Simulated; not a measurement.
# Te6B6, PBE: a self-consistent calculation at fixed positions

Program: an electronic-structure code (development build), plane waves with its own PAW datasets. The cell is a known structure type with other elements put in, at an estimated volume. It was generated, and needn't be a real material.

## Input

Lengths are in Å, energies in eV and positions fractional. Keys for the starting density, mixing and convergence are left out.

```yaml
crystal:
  lattice:
    - [0.0, 3.719031, 0.0]
    - [7.937947, -1.859516, 0.0]
    - [-2.378967, 0.0, -9.238084]
  atoms:
    - { symbol: Te, position: [0.45971, 0.91942, 0.17264] }
    - { symbol: Te, position: [0.54029, 0.08058, 0.82736] }
    - { symbol: Te, position: [0.15659, 0.31318, 0.55126] }
    - { symbol: Te, position: [0.84341, 0.68682, 0.44874] }
    - { symbol: B, position: [0.75885, 0.5177, 0.1994] }
    - { symbol: B, position: [0.24115, 0.4823, 0.8006] }
    - { symbol: B, position: [0.43676, 0.87352, 0.4173] }
    - { symbol: B, position: [0.56324, 0.12648, 0.5827] }
    - { symbol: Te, position: [0.15828, 0.31656, 0.17774] }
    - { symbol: Te, position: [0.84172, 0.68344, 0.82226] }
    - { symbol: B, position: [0.86261, 0.72522, 0.0809] }
    - { symbol: B, position: [0.13739, 0.27478, 0.9191] }
kpoints:
  mp_grid: { grid: [5, 3, 2], shift: [0.0, 0.0, 0.5] }
magnetization:
  spin_polarized: false
scf:
  occupations: { method: fermi_dirac, width: 0.0639 }
  lower_state_search: "off"
hamiltonian:
  pseudopotentials: { kind: paw }
  xc: pbe
basis:
  ecutwfc: 420
```

## Result

- Free energy: -42808.1738 eV per cell, -3567.3478 eV per atom (its zero depends on the PAW datasets)
- Energy extrapolated to zero smearing: -42808.1738 eV per cell
- Valence electrons: 114
- k-points at the start of the run: 15
- Spin: not polarised

Electrons near each atom are the smooth valence density's integral over a sphere (radii in Å: Te 1.40, B 1.15). The spheres may overlap, only waves up to 11 Å⁻¹ are summed, and the values aren't ionic charges.

| Atom | Electrons |
|---|---|
| Te 1 | 14.09 |
| Te 2 | 14.09 |
| Te 3 | 14.09 |
| Te 4 | 14.09 |
| B 5 | 2.40 |
| B 6 | 2.40 |
| B 7 | 2.37 |
| B 8 | 2.37 |
| Te 9 | 14.09 |
| Te 10 | 14.09 |
| B 11 | 2.40 |
| B 12 | 2.40 |

Long-wave Fourier components of the smooth valence density, as its integral over the cell times exp(-iG·r), in electrons:

| h k l | d, Å | Re | Im |
|---|---|---|---|
| 0 0 1 | 9.238 | 0.49 | 0.00 |
| 0 1 0 | 7.687 | -0.02 | 0.00 |
| 0 1 -1 | 6.801 | 9.36 | 0.00 |
| 0 1 1 | 5.295 | 12.4 | 0.00 |
| 0 0 2 | 4.619 | -8.39 | 0.00 |
| 0 1 -2 | 4.484 | 11.0 | 0.00 |
| 0 2 -1 | 3.912 | -15.2 | 0.00 |
| 0 2 0 | 3.844 | -18.8 | 0.00 |
| 1 -1 0 | 3.615 | 2.07 | 0.00 |
| 1 0 0 | 3.615 | 2.07 | 0.00 |
| 0 1 2 | 3.584 | -25.9 | 0.00 |
| 1 -1 1 | 3.435 | 0.27 | 0.00 |
| 1 0 -1 | 3.435 | 0.27 | 0.00 |
| 0 2 -2 | 3.401 | -44.5 | 0.00 |

This state isn't known to be the ground state.
